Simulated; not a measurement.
# O, PBE: a self-consistent calculation at fixed positions

Program: an electronic-structure code (development build), plane waves with its own PAW datasets. The system is an isolated atom, molecule or cluster in a periodic box.

## Input

Lengths are in Å, energies in eV and positions fractional. Keys for the starting density, mixing and convergence are left out.

```yaml
crystal:
  lattice:
    - [7.596173, 0.0, 0.0]
    - [0.0, 9.106288, 0.0]
    - [0.0, 0.0, 7.995146]
  atoms:
    - { symbol: O, position: [0.772407, 0.929403, 0.795015] }
kpoints:
  mp_grid: { grid: [1, 1, 1], shift: [0.0, 0.0, 0.0] }
magnetization:
  spin_polarized: false
scf:
  occupations: { method: fermi_dirac }
  lower_state_search: "off"
hamiltonian:
  pseudopotentials: { kind: paw }
  xc: pbe
basis:
  ecutwfc: 420
```

## Result

- Free energy: -560.3389 eV per cell, -560.3389 eV per atom (its zero depends on the PAW datasets)
- Energy extrapolated to zero smearing: -560.1480 eV per cell
- Valence electrons: 6
- k-points at the start of the run: 1
- Spin: not polarised

Electrons near each atom are the smooth valence density's integral over a sphere (radii in Å: O 0.95). The spheres may overlap, only waves up to 11 Å⁻¹ are summed, and the values aren't ionic charges.

| Atom | Electrons |
|---|---|
| O 1 | 5.00 |

Long-wave Fourier components of the smooth valence density, as its integral over the cell times exp(-iG·r), in electrons:

| h k l | d, Å | Re | Im |
|---|---|---|---|
| 0 1 0 | 9.106 | 5.19 | 2.47 |
| 0 0 1 | 7.995 | 1.58 | 5.45 |
| 1 0 0 | 7.596 | 0.79 | 5.59 |
| 0 1 1 | 6.008 | -0.87 | 5.37 |
| 0 1 -1 | 6.008 | 3.62 | -4.07 |
| 1 1 0 | 5.833 | -1.61 | 5.17 |
| 1 -1 0 | 5.833 | 2.99 | 4.52 |
| 1 0 1 | 5.507 | -4.87 | 2.20 |
| 1 0 -1 | 5.507 | 5.30 | 0.76 |
| 1 1 1 | 4.712 | -5.14 | -0.10 |
| 1 1 -1 | 4.712 | 4.28 | 2.84 |
| 1 -1 1 | 4.712 | -3.32 | 3.92 |
| 1 -1 -1 | 4.712 | 4.90 | -1.53 |
| 0 2 0 | 4.553 | 3.21 | 3.94 |

This state isn't known to be the ground state.
